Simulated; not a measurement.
# Ga9N8, PBE: a self-consistent calculation at fixed positions

Program: an electronic-structure code (development build), plane waves with its own PAW datasets. The cell is a slab in vacuum. It was generated, and needn't be a real material.

## Input

Lengths are in Å, energies in eV and positions fractional. Keys for the starting density, mixing and convergence are left out.

```yaml
crystal:
  lattice:
    - [9.82479162, 0.0, 0.0]
    - [-4.91239581, 8.50851913, 0.0]
    - [0.0, 0.0, 12.0]
  atoms:
    - { symbol: Ga, position: [0.0, 0.0, 0.5], spin: 0.3333 }
    - { symbol: Ga, position: [0.0, 0.333333333, 0.5] }
    - { symbol: Ga, position: [0.0, 0.666666667, 0.5] }
    - { symbol: Ga, position: [0.333333333, 0.0, 0.5] }
    - { symbol: Ga, position: [0.333333333, 0.333333333, 0.5] }
    - { symbol: Ga, position: [0.333333333, 0.666666667, 0.5] }
    - { symbol: Ga, position: [0.666666667, 0.0, 0.5], spin: 0.3333 }
    - { symbol: Ga, position: [0.666666667, 0.333333333, 0.5] }
    - { symbol: Ga, position: [0.666666667, 0.666666667, 0.5], spin: 0.3333 }
    - { symbol: "N", position: [0.111111111, 0.222222222, 0.5] }
    - { symbol: "N", position: [0.111111111, 0.555555556, 0.5] }
    - { symbol: "N", position: [0.111111111, 0.888888889, 0.5] }
    - { symbol: "N", position: [0.444444444, 0.222222222, 0.5] }
    - { symbol: "N", position: [0.444444444, 0.555555556, 0.5] }
    - { symbol: "N", position: [0.444444444, 0.888888889, 0.5] }
    - { symbol: "N", position: [0.777777778, 0.222222222, 0.5] }
    - { symbol: "N", position: [0.777777778, 0.555555556, 0.5] }
kpoints:
  mp_grid: { grid: [2, 2, 1], shift: [0.0, 0.0, 0.0] }
magnetization:
  spin_polarized: true
scf:
  occupations: { method: fermi_dirac, width: 0.0555 }
hamiltonian:
  pseudopotentials: { kind: paw }
  xc: pbe
basis:
  ecutwfc: 420
```

## Result

- Free energy: -37118.0418 eV per cell, -2183.4142 eV per atom (its zero depends on the PAW datasets)
- Energy extrapolated to zero smearing: -37118.0153 eV per cell
- Valence electrons: 157
- k-points at the start of the run: 2
- Spin: collinear, with every site's spin moment under 0.01 μB

Electrons near each atom are the smooth valence density's integral over a sphere (radii in Å: Ga 1.40, N 1.02). The spheres may overlap, only waves up to 11 Å⁻¹ are summed, and the values aren't ionic charges.

| Atom | Electrons |
|---|---|
| Ga 1 | 12.32 |
| Ga 2 | 12.71 |
| Ga 3 | 12.71 |
| Ga 4 | 12.71 |
| Ga 5 | 12.71 |
| Ga 6 | 12.71 |
| Ga 7 | 12.32 |
| Ga 8 | 12.71 |
| Ga 9 | 12.32 |
| N 10 | 4.91 |
| N 11 | 4.92 |
| N 12 | 4.91 |
| N 13 | 4.92 |
| N 14 | 4.91 |
| N 15 | 4.91 |
| N 16 | 4.91 |
| N 17 | 4.91 |

Long-wave Fourier components of the smooth valence density, as its integral over the cell times exp(-iG·r), in electrons:

| h k l | d, Å | Re | Im |
|---|---|---|---|
| 0 0 1 | 12.000 | -153 | 0.00 |
| 0 1 0 | 8.508 | -3.69 | -3.10 |
| 1 0 0 | 8.508 | -0.84 | -4.75 |
| 1 -1 0 | 8.508 | -3.69 | -3.10 |
| 0 1 1 | 6.941 | 3.59 | 3.01 |
| 0 1 -1 | 6.941 | 3.59 | 3.01 |
| 1 0 1 | 6.941 | 0.81 | 4.62 |
| 1 0 -1 | 6.941 | 0.81 | 4.62 |
| 1 -1 1 | 6.941 | 3.59 | 3.01 |
| 1 -1 -1 | 6.941 | 3.59 | 3.01 |
| 0 0 2 | 6.000 | 141 | 0.00 |
| 1 1 0 | 4.912 | 2.21 | -3.83 |
| 1 -2 0 | 4.912 | -4.42 | 0.00 |
| 2 -1 0 | 4.912 | 2.21 | -3.83 |

This state isn't known to be the ground state.
